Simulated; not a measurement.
# Se2Ag2Pd2, PBEsol: a self-consistent calculation at fixed positions

Program: an electronic-structure code (development build), plane waves with its own PAW datasets. The cell is a known structure type with other elements put in, at an estimated volume. It was generated, and needn't be a real material.

## Input

Lengths are in Å, energies in eV and positions fractional. Keys for the starting density, mixing and convergence are left out.

```yaml
crystal:
  lattice:
    - [2.12225969, 3.48134235, 0.0]
    - [2.12225969, -3.48134235, 0.0]
    - [0.0, 0.0, -8.3531295]
  atoms:
    - { symbol: Se, position: [0.8, 0.2, 0.75] }
    - { symbol: Se, position: [0.2, 0.8, 0.25] }
    - { symbol: Ag, position: [0.0, 0.0, 0.0] }
    - { symbol: Ag, position: [0.0, 0.0, 0.5] }
    - { symbol: Pd, position: [0.46, 0.54, 0.75], spin: 1, spin_axis: [-0.50002, 0.86602, 0.0] }
    - { symbol: Pd, position: [0.54, 0.46, 0.25], spin: 1, spin_axis: [-0.49998, -0.86604, 0.0] }
kpoints:
  mp_grid: { grid: [5, 5, 2], shift: [0.0, 0.0, 0.0] }
magnetization:
  noncollinear: true
  spin_orbit: false
scf:
  occupations: { method: cold, width: 0.0162 }
hamiltonian:
  pseudopotentials: { kind: paw }
  xc: pbesol
total_charge: 2
basis:
  ecutwfc: 420
```

## Result

- Free energy: -39729.7059 eV per cell, -6621.6177 eV per atom (its zero depends on the PAW datasets)
- Energy extrapolated to zero smearing: -39729.7060 eV per cell
- Valence electrons: 104
- k-points at the start of the run: 18
- Spin: spinor wavefunctions
- Total spin moment of the cell: about (-0.1, 0.0, 0.0) μB

Electrons near each atom are the smooth valence density's integral over a sphere (radii in Å: Se 1.40, Ag 1.40, Pd 1.40). The spheres may overlap, only waves up to 11 Å⁻¹ are summed, and the values aren't ionic charges. The spin moments are the program's own, under a smooth weight round each atom that overlaps its neighbours', so an atom can show some of a neighbour's spin and they needn't add up to the total.

| Atom | Electrons | Spin moment (x, y, z), μB |
|---|---|---|
| Se 1 | 15.14 | -0.01, 0.00, 0.00 |
| Se 2 | 15.14 | -0.01, 0.00, 0.00 |
| Ag 3 | 17.85 | -0.01, 0.00, 0.00 |
| Ag 4 | 17.85 | -0.01, 0.00, 0.00 |
| Pd 5 | 17.18 | -0.03, 0.00, 0.00 |
| Pd 6 | 17.18 | -0.03, 0.00, 0.00 |

Long-wave Fourier components of the smooth valence density, as its integral over the cell times exp(-iG·r), in electrons:

| h k l | d, Å | Re | Im |
|---|---|---|---|
| 0 0 2 | 4.177 | -23.4 | 0.00 |
| 0 1 0 | 3.624 | 10.2 | 0.00 |
| 1 0 0 | 3.624 | 10.2 | 0.00 |
| 1 -1 0 | 3.481 | 31.1 | 0.00 |
| 0 1 1 | 3.325 | 15.6 | 0.00 |
| 0 1 -1 | 3.325 | -15.6 | 0.00 |
| 1 0 1 | 3.325 | -15.6 | 0.00 |
| 1 0 -1 | 3.325 | 15.6 | 0.00 |
| 1 -1 1 | 3.213 | -24.9 | 0.00 |
| 1 -1 -1 | 3.213 | 24.9 | 0.00 |
| 0 1 2 | 2.737 | 37.8 | 0.00 |
| 0 1 -2 | 2.737 | 37.8 | 0.00 |
| 1 0 2 | 2.737 | 37.8 | 0.00 |
| 1 0 -2 | 2.737 | 37.8 | 0.00 |

This state isn't known to be the ground state.
